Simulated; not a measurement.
# P4Nb4Mn4, r2SCAN: a self-consistent calculation at fixed positions

Program: an electronic-structure code (development build), plane waves with its own PAW datasets. The cell is a known structure type with other elements put in, at an estimated volume. It was generated, and needn't be a real material.

## Input

Lengths are in Å, energies in eV and positions fractional. Keys for the starting density, mixing and convergence are left out.

```yaml
crystal:
  lattice:
    - [6.70654224, 0.0, 0.0]
    - [0.0, 3.47749576, 0.0]
    - [0.0, 0.0, 8.11960963]
  atoms:
    - { symbol: P, position: [0.2622, 0.25, 0.6426] }
    - { symbol: P, position: [0.2378, 0.75, 0.1426] }
    - { symbol: P, position: [0.7622, 0.25, 0.8574] }
    - { symbol: P, position: [0.7378, 0.75, 0.3574] }
    - { symbol: Nb, position: [0.13994, 0.25, 0.93965] }
    - { symbol: Nb, position: [0.36006, 0.75, 0.43965] }
    - { symbol: Nb, position: [0.63994, 0.25, 0.56035] }
    - { symbol: Nb, position: [0.86006, 0.75, 0.06035] }
    - { symbol: Mn, position: [0.0332, 0.25, 0.33141] }
    - { symbol: Mn, position: [0.4668, 0.75, 0.83141] }
    - { symbol: Mn, position: [0.5332, 0.25, 0.16859] }
    - { symbol: Mn, position: [0.9668, 0.75, 0.66859] }
kpoints:
  mp_grid: { grid: [3, 5, 3], shift: [0.5, 0.5, 0.5] }
magnetization:
  spin_polarized: false
scf:
  occupations: { method: fermi_dirac }
  lower_state_search: "off"
hamiltonian:
  pseudopotentials: { kind: paw }
  xc: r2scan
basis:
  ecutwfc: 500
```

## Result

- Free energy: -36905.7375 eV per cell, -3075.4781 eV per atom (its zero depends on the PAW datasets)
- Energy extrapolated to zero smearing: -36905.3697 eV per cell
- Valence electrons: 132
- k-points at the start of the run: 12
- Spin: not polarised

Electrons near each atom are the smooth valence density's integral over a sphere (radii in Å: P 1.39, Nb 1.40, Mn 1.40). The spheres may overlap, only waves up to 11 Å⁻¹ are summed, and the values aren't ionic charges.

| Atom | Electrons |
|---|---|
| P 1 | 4.91 |
| P 2 | 4.91 |
| P 3 | 4.91 |
| P 4 | 4.91 |
| Nb 5 | 11.55 |
| Nb 6 | 11.55 |
| Nb 7 | 11.55 |
| Nb 8 | 11.55 |
| Mn 9 | 14.24 |
| Mn 10 | 14.24 |
| Mn 11 | 14.24 |
| Mn 12 | 14.24 |

Long-wave Fourier components of the smooth valence density, as its integral over the cell times exp(-iG·r), in electrons:

| h k l | d, Å | Re | Im |
|---|---|---|---|
| 1 0 1 | 5.171 | -0.11 | 0.00 |
| 1 0 -1 | 5.171 | -0.11 | 0.00 |
| 0 0 2 | 4.060 | -1.80 | 0.00 |
| 1 0 2 | 3.473 | 15.6 | 0.00 |
| 1 0 -2 | 3.473 | -15.6 | 0.00 |
| 2 0 0 | 3.353 | 26.2 | 0.00 |
| 0 1 1 | 3.197 | -20.7 | 0.00 |
| 0 1 -1 | 3.197 | 20.7 | 0.00 |
| 2 0 1 | 3.099 | -5.71 | 0.00 |
| 2 0 -1 | 3.099 | 5.71 | 0.00 |
| 1 1 1 | 2.886 | -10.4 | 0.00 |
| 1 1 -1 | 2.886 | -10.4 | 0.00 |
| 1 -1 1 | 2.886 | 10.4 | 0.00 |
| 1 -1 -1 | 2.886 | 10.4 | 0.00 |

This state isn't known to be the ground state.
